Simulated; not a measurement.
# YV2O8K3, r2SCAN: a self-consistent calculation at fixed positions

Program: an electronic-structure code (development build), plane waves with its own PAW datasets. The cell is strained, with displaced atoms. It was generated, and needn't be a real material.

## Input

Lengths are in Å, energies in eV and positions fractional. Keys for the starting density, mixing and convergence are left out.

```yaml
crystal:
  lattice:
    - [6.11806922, -0.051267, 0.06220892]
    - [-3.10343316, 5.2450822, 0.02163664]
    - [0.0805962, 0.07890058, 7.73954612]
  atoms:
    - { symbol: "Y", position: [0.02330358, 0.01200778, 0.49049382] }
    - { symbol: V, position: [0.67724214, 0.32789545, 0.74158392] }
    - { symbol: V, position: [0.30598345, 0.65023974, 0.25102822] }
    - { symbol: O, position: [0.66796376, 0.34594676, 0.96661057] }
    - { symbol: O, position: [0.33680577, 0.66325735, 0.04367713] }
    - { symbol: O, position: [0.33672411, 0.16588411, 0.67539353] }
    - { symbol: O, position: [0.8222524, 0.18223055, 0.6589739] }
    - { symbol: O, position: [0.81030836, 0.66653176, 0.67906317] }
    - { symbol: O, position: [0.1640793, 0.33275729, 0.33483455] }
    - { symbol: O, position: [0.15923751, 0.81032277, 0.34168498] }
    - { symbol: O, position: [0.66313486, 0.83264498, 0.32000959] }
    - { symbol: K, position: [0.65766555, 0.32187638, 0.29665768] }
    - { symbol: K, position: [0.33984823, 0.67465333, 0.70605002] }
    - { symbol: K, position: [0.00313743, 0.01783024, 0.00336767] }
kpoints:
  mp_grid: { grid: [4, 4, 3], shift: [0.0, 0.0, 0.5] }
magnetization:
  spin_polarized: false
scf:
  occupations: { method: fermi_dirac, width: 0.0503 }
  lower_state_search: "off"
hamiltonian:
  pseudopotentials: { kind: paw }
  xc: r2scan
basis:
  ecutwfc: 500
```

## Result

- Free energy: -18886.3940 eV per cell, -1349.0281 eV per atom (its zero depends on the PAW datasets)
- Energy extrapolated to zero smearing: -18886.3940 eV per cell
- Valence electrons: 112
- k-points at the start of the run: 26
- Spin: not polarised

Electrons near each atom are the smooth valence density's integral over a sphere (radii in Å: Y 1.40, V 1.40, O 0.95, K 1.40). The spheres may overlap, only waves up to 11 Å⁻¹ are summed, and the values aren't ionic charges.

| Atom | Electrons |
|---|---|
| Y 1 | 9.13 |
| V 2 | 14.04 |
| V 3 | 14.23 |
| O 4 | 5.63 |
| O 5 | 5.75 |
| O 6 | 5.68 |
| O 7 | 5.78 |
| O 8 | 5.66 |
| O 9 | 5.78 |
| O 10 | 5.75 |
| O 11 | 5.61 |
| K 12 | 7.84 |
| K 13 | 7.83 |
| K 14 | 7.78 |

Long-wave Fourier components of the smooth valence density, as its integral over the cell times exp(-iG·r), in electrons:

| h k l | d, Å | Re | Im |
|---|---|---|---|
| 0 0 1 | 7.737 | -12.3 | -0.87 |
| 1 -1 0 | 5.317 | -4.50 | 0.36 |
| 1 0 0 | 5.238 | -2.12 | -0.89 |
| 0 1 0 | 5.218 | -4.18 | -1.91 |
| 1 -1 1 | 4.398 | 12.5 | 0.92 |
| 1 0 1 | 4.395 | -24.5 | -1.45 |
| 0 1 1 | 4.368 | 9.61 | 1.37 |
| 1 -1 -1 | 4.367 | -21.9 | 1.29 |
| 0 1 -1 | 4.285 | -22.7 | 0.15 |
| 1 0 -1 | 4.282 | 11.6 | 3.03 |
| 0 0 2 | 3.869 | -23.6 | -0.39 |
| 1 0 2 | 3.155 | 17.2 | 1.12 |
| 1 -1 2 | 3.140 | 19.5 | 0.70 |
| 0 1 2 | 3.139 | 17.5 | -0.96 |

This state isn't known to be the ground state.
